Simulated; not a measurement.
# Se2O9SrBa3, r2SCAN: a self-consistent calculation at fixed positions

Program: an electronic-structure code (development build), plane waves with its own PAW datasets. The cell is a known structure type with other elements put in, at an estimated volume. It was generated, and needn't be a real material.

## Input

Lengths are in Å, energies in eV and positions fractional. Keys for the starting density, mixing and convergence are left out.

```yaml
crystal:
  lattice:
    - [3.071926, 5.32073, 0.0]
    - [-3.071926, 5.32073, 0.0]
    - [0.0, 0.0, 7.713373]
  atoms:
    - { symbol: Se, position: [0.3333, 0.3334, 0.1667] }
    - { symbol: Se, position: [0.6667, 0.6666, 0.8333] }
    - { symbol: O, position: [0.1667, 0.6666, 0.3333] }
    - { symbol: O, position: [0.1667, 0.1667, 0.3333] }
    - { symbol: O, position: [0.6666, 0.1667, 0.3333] }
    - { symbol: O, position: [0.8333, 0.3334, 0.6667] }
    - { symbol: O, position: [0.3334, 0.8333, 0.6667] }
    - { symbol: O, position: [0.8333, 0.8333, 0.6667] }
    - { symbol: Sr, position: [0.0, 0.0, 0.5] }
    - { symbol: Ba, position: [0.0, 0.0, 0.0] }
    - { symbol: O, position: [0.5, 0.5, 0.0] }
    - { symbol: O, position: [0.0, 0.5, 0.0] }
    - { symbol: O, position: [0.5, 0.0, 0.0] }
    - { symbol: Ba, position: [0.3333, 0.3334, 0.6667] }
    - { symbol: Ba, position: [0.6667, 0.6666, 0.3333] }
kpoints:
  mp_grid: { grid: [4, 4, 3], shift: [0.0, 0.0, 0.0] }
magnetization:
  spin_polarized: false
scf:
  occupations: { method: fermi_dirac }
  lower_state_search: "off"
hamiltonian:
  pseudopotentials: { kind: paw }
  xc: r2scan
basis:
  ecutwfc: 500
```

## Result

- Free energy: -37522.8894 eV per cell, -2501.5260 eV per atom (its zero depends on the PAW datasets)
- Energy extrapolated to zero smearing: -37522.8336 eV per cell
- Valence electrons: 126
- k-points at the start of the run: 17
- Spin: not polarised

Electrons near each atom are the smooth valence density's integral over a sphere (radii in Å: Se 1.40, O 0.95, Sr 1.40, Ba 1.40). The spheres may overlap, only waves up to 11 Å⁻¹ are summed, and the values aren't ionic charges.

| Atom | Electrons |
|---|---|
| Se 1 | 14.65 |
| Se 2 | 14.65 |
| O 3 | 5.55 |
| O 4 | 5.55 |
| O 5 | 5.55 |
| O 6 | 5.55 |
| O 7 | 5.55 |
| O 8 | 5.55 |
| Sr 9 | 8.63 |
| Ba 10 | 7.29 |
| O 11 | 5.51 |
| O 12 | 5.51 |
| O 13 | 5.52 |
| Ba 14 | 7.29 |
| Ba 15 | 7.29 |

Long-wave Fourier components of the smooth valence density, as its integral over the cell times exp(-iG·r), in electrons:

| h k l | d, Å | Re | Im |
|---|---|---|---|
| 0 0 1 | 7.713 | 6.02 | 0.00 |
| 0 1 0 | 5.321 | -6.08 | 0.00 |
| 1 0 0 | 5.321 | -6.06 | 0.00 |
| 1 1 0 | 5.321 | -6.06 | 0.00 |
| 0 1 1 | 4.380 | -31.0 | 0.00 |
| 0 1 -1 | 4.380 | 6.09 | 0.00 |
| 1 0 1 | 4.380 | -31.0 | 0.00 |
| 1 0 -1 | 4.380 | 6.10 | 0.00 |
| 1 1 1 | 4.380 | 6.10 | 0.00 |
| 1 1 -1 | 4.380 | -31.0 | 0.00 |
| 0 0 2 | 3.857 | -6.15 | 0.00 |
| 0 1 2 | 3.123 | -5.85 | 0.00 |
| 0 1 -2 | 3.123 | 23.5 | 0.00 |
| 1 0 2 | 3.123 | -5.87 | 0.00 |

This state isn't known to be the ground state.
